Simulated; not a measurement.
# UCO5, r2SCAN: a self-consistent calculation at fixed positions

Program: an electronic-structure code (development build), plane waves with its own PAW datasets. The cell matches entry 9004535 of the Crystallography Open Database, at 1.000 times its volume per atom.

## Input

Lengths are in Å, energies in eV and positions fractional. Keys for the starting density, mixing and convergence are left out.

```yaml
crystal:
  lattice:
    - [-2.42, 4.6365, 2.149]
    - [2.42, -4.6365, 2.149]
    - [2.42, 4.6365, -2.149]
  atoms:
    - { symbol: U, position: [0.0, 0.0, 0.0] }
    - { symbol: C, position: [0.3864, 0.8864, 0.5] }
    - { symbol: O, position: [0.8071, 0.9951, 0.812] }
    - { symbol: O, position: [0.1831, 0.9951, 0.188] }
    - { symbol: O, position: [0.5066, 0.7704, 0.2638] }
    - { symbol: O, position: [0.5066, 0.2428, 0.7362] }
    - { symbol: O, position: [0.0795, 0.5795, 0.5] }
kpoints:
  mp_grid: { grid: [5, 6, 4], shift: [0.0, 0.0, 0.0] }
magnetization:
  spin_polarized: true
scf:
  occupations: { method: fermi_dirac }
hamiltonian:
  pseudopotentials: { kind: paw }
  xc: r2scan
basis:
  ecutwfc: 500
```

## Result

- Free energy: -17198.0411 eV per cell, -2456.8630 eV per atom (its zero depends on the PAW datasets)
- Energy extrapolated to zero smearing: -17198.0411 eV per cell
- Valence electrons: 48
- k-points at the start of the run: 62
- Spin: collinear, with every site's spin moment under 0.01 μB

Electrons near each atom are the smooth valence density's integral over a sphere (radii in Å: U 1.40, C 1.06, O 0.95). The spheres may overlap, only waves up to 11 Å⁻¹ are summed, and the values aren't ionic charges.

| Atom | Electrons |
|---|---|
| U 1 | 12.21 |
| C 2 | 6.09 |
| O 3 | 5.90 |
| O 4 | 5.90 |
| O 5 | 6.04 |
| O 6 | 6.04 |
| O 7 | 5.97 |

Long-wave Fourier components of the smooth valence density, as the integral over the cell of the density times exp(-iG·r), in electrons:

| h k l | d, Å | Re | Im |
|---|---|---|---|
| 1 -1 1 | 4.636 | 20.1 | 0.00 |
| 0 0 1 | 4.291 | 3.48 | 0.00 |
| 1 -1 0 | 4.291 | 3.48 | 0.00 |
| 0 1 -1 | 3.900 | 3.94 | -3.55 |
| 1 0 0 | 3.900 | 3.94 | -3.55 |
| 0 1 0 | 3.214 | 13.6 | 3.82 |
| 1 0 -1 | 3.214 | 13.6 | 3.82 |
| 0 1 -2 | 2.641 | -3.10 | 2.84 |
| 1 0 1 | 2.641 | -3.10 | 2.84 |
| 1 -2 1 | 2.641 | -3.10 | -2.84 |
| 2 -1 0 | 2.641 | -3.10 | 2.84 |
| 1 -1 2 | 2.605 | -9.80 | 0.00 |
| 2 -2 1 | 2.605 | -9.80 | 0.00 |
| 1 -2 2 | 2.509 | -9.06 | 2.87 |

This state isn't known to be the ground state. An open f shell has many self-consistent states, and a run often ends in a higher one.
